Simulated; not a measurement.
# Na16F15, r2SCAN: a self-consistent calculation at fixed positions

Program: an electronic-structure code (development build), plane waves with its own PAW datasets. The cell is a crystal's, with a point defect. It was generated, and needn't be a real material.

## Input

Lengths are in Å, energies in eV and positions fractional. Keys for the starting density, mixing and convergence are left out.

```yaml
crystal:
  lattice:
    - [-4.63683901, 4.63683901, 4.63683901]
    - [4.63683901, -4.63683901, 4.63683901]
    - [4.63683901, 4.63683901, -4.63683901]
  atoms:
    - { symbol: Na, position: [0.0, 0.0, 0.0], spin: 0.1667 }
    - { symbol: Na, position: [0.0, 0.25, 0.75], spin: 0.1667 }
    - { symbol: Na, position: [0.0, 0.5, 0.5] }
    - { symbol: Na, position: [0.0, 0.75, 0.25] }
    - { symbol: Na, position: [0.25, 0.0, 0.75], spin: 0.1667 }
    - { symbol: Na, position: [0.25, 0.25, 0.5] }
    - { symbol: Na, position: [0.25, 0.5, 0.25], spin: 0.1667 }
    - { symbol: Na, position: [0.25, 0.75, 0.0] }
    - { symbol: Na, position: [0.5, 0.0, 0.5] }
    - { symbol: Na, position: [0.5, 0.25, 0.25], spin: 0.1667 }
    - { symbol: Na, position: [0.5, 0.5, 0.0], spin: 0.1667 }
    - { symbol: Na, position: [0.5, 0.75, 0.75] }
    - { symbol: Na, position: [0.75, 0.0, 0.25] }
    - { symbol: Na, position: [0.75, 0.25, 0.0] }
    - { symbol: Na, position: [0.75, 0.5, 0.75] }
    - { symbol: Na, position: [0.75, 0.75, 0.5] }
    - { symbol: F, position: [0.5, 0.5, 0.5] }
    - { symbol: F, position: [0.5, 0.75, 0.25] }
    - { symbol: F, position: [0.5, 0.0, 0.0] }
    - { symbol: F, position: [0.5, 0.25, 0.75] }
    - { symbol: F, position: [0.75, 0.5, 0.25] }
    - { symbol: F, position: [0.75, 0.75, 0.0] }
    - { symbol: F, position: [0.75, 0.0, 0.75] }
    - { symbol: F, position: [0.75, 0.25, 0.5] }
    - { symbol: F, position: [0.0, 0.5, 0.0] }
    - { symbol: F, position: [0.0, 0.75, 0.75] }
    - { symbol: F, position: [0.0, 0.0, 0.5] }
    - { symbol: F, position: [0.0, 0.25, 0.25] }
    - { symbol: F, position: [0.25, 0.5, 0.75] }
    - { symbol: F, position: [0.25, 0.75, 0.5] }
    - { symbol: F, position: [0.25, 0.0, 0.25] }
kpoints:
  mp_grid: { grid: [3, 3, 3], shift: [0.0, 0.0, 0.0] }
magnetization:
  spin_polarized: true
scf:
  occupations: { method: gaussian, width: 0.0111 }
hamiltonian:
  pseudopotentials: { kind: paw }
  xc: r2scan
basis:
  ecutwfc: 500
```

## Result

- Free energy: -36008.1407 eV per cell, -1161.5529 eV per atom (its zero depends on the PAW datasets)
- Energy extrapolated to zero smearing: -36008.1407 eV per cell
- Valence electrons: 249
- k-points at the start of the run: 4
- Spin: collinear

Electrons near each atom are the smooth valence density's integral over a sphere (radii in Å: Na 1.40, F 0.96). The spheres may overlap, only waves up to 11 Å⁻¹ are summed, and the values aren't ionic charges. The spin moments are the program's own, from other spheres that don't overlap.

| Atom | Electrons | Spin moment, μB |
|---|---|---|
| Na 1 | 8.42 | -0.01 |
| Na 2 | 8.42 | -0.01 |
| Na 3 | 8.44 | 0.00 |
| Na 4 | 8.44 | 0.00 |
| Na 5 | 8.42 | -0.01 |
| Na 6 | 8.44 | 0.00 |
| Na 7 | 8.42 | -0.01 |
| Na 8 | 8.44 | 0.00 |
| Na 9 | 8.44 | 0.00 |
| Na 10 | 8.42 | -0.01 |
| Na 11 | 8.42 | -0.01 |
| Na 12 | 8.44 | 0.00 |
| Na 13 | 8.44 | 0.00 |
| Na 14 | 8.44 | 0.00 |
| Na 15 | 8.44 | 0.00 |
| Na 16 | 8.44 | 0.00 |
| F 17 | 6.75 | -0.01 |
| F 18 | 6.75 | -0.01 |
| F 19 | 6.75 | -0.01 |
| F 20 | 6.75 | -0.01 |
| F 21 | 6.75 | -0.01 |
| F 22 | 6.75 | 0.00 |
| F 23 | 6.75 | -0.01 |
| F 24 | 6.75 | 0.00 |
| F 25 | 6.75 | -0.01 |
| F 26 | 6.75 | -0.01 |
| F 27 | 6.75 | -0.01 |
| F 28 | 6.75 | -0.01 |
| F 29 | 6.75 | -0.01 |
| F 30 | 6.75 | 0.00 |
| F 31 | 6.75 | -0.01 |

Long-wave Fourier components of the smooth valence density, as its integral over the cell times exp(-iG·r), in electrons:

| h k l | d, Å | Re | Im |
|---|---|---|---|
| 0 0 1 | 6.558 | -6.69 | 0.00 |
| 0 1 0 | 6.558 | 0.00 | 6.69 |
| 0 1 -1 | 6.558 | 0.00 | 6.69 |
| 1 0 0 | 6.558 | 0.00 | 6.69 |
| 1 0 -1 | 6.558 | 0.00 | 6.69 |
| 1 -1 0 | 6.558 | -6.69 | 0.00 |
| 1 1 -1 | 4.637 | 6.38 | 0.00 |
| 1 -1 1 | 4.637 | -6.38 | 0.00 |
| 1 -1 -1 | 4.637 | -6.38 | 0.00 |
| 0 1 1 | 3.786 | 0.00 | 6.05 |
| 0 1 -2 | 3.786 | 0.00 | 6.05 |
| 1 0 1 | 3.786 | 0.00 | 6.05 |
| 1 0 -2 | 3.786 | 0.00 | 6.05 |
| 1 -2 0 | 3.786 | 0.00 | -6.05 |

This state isn't known to be the ground state.
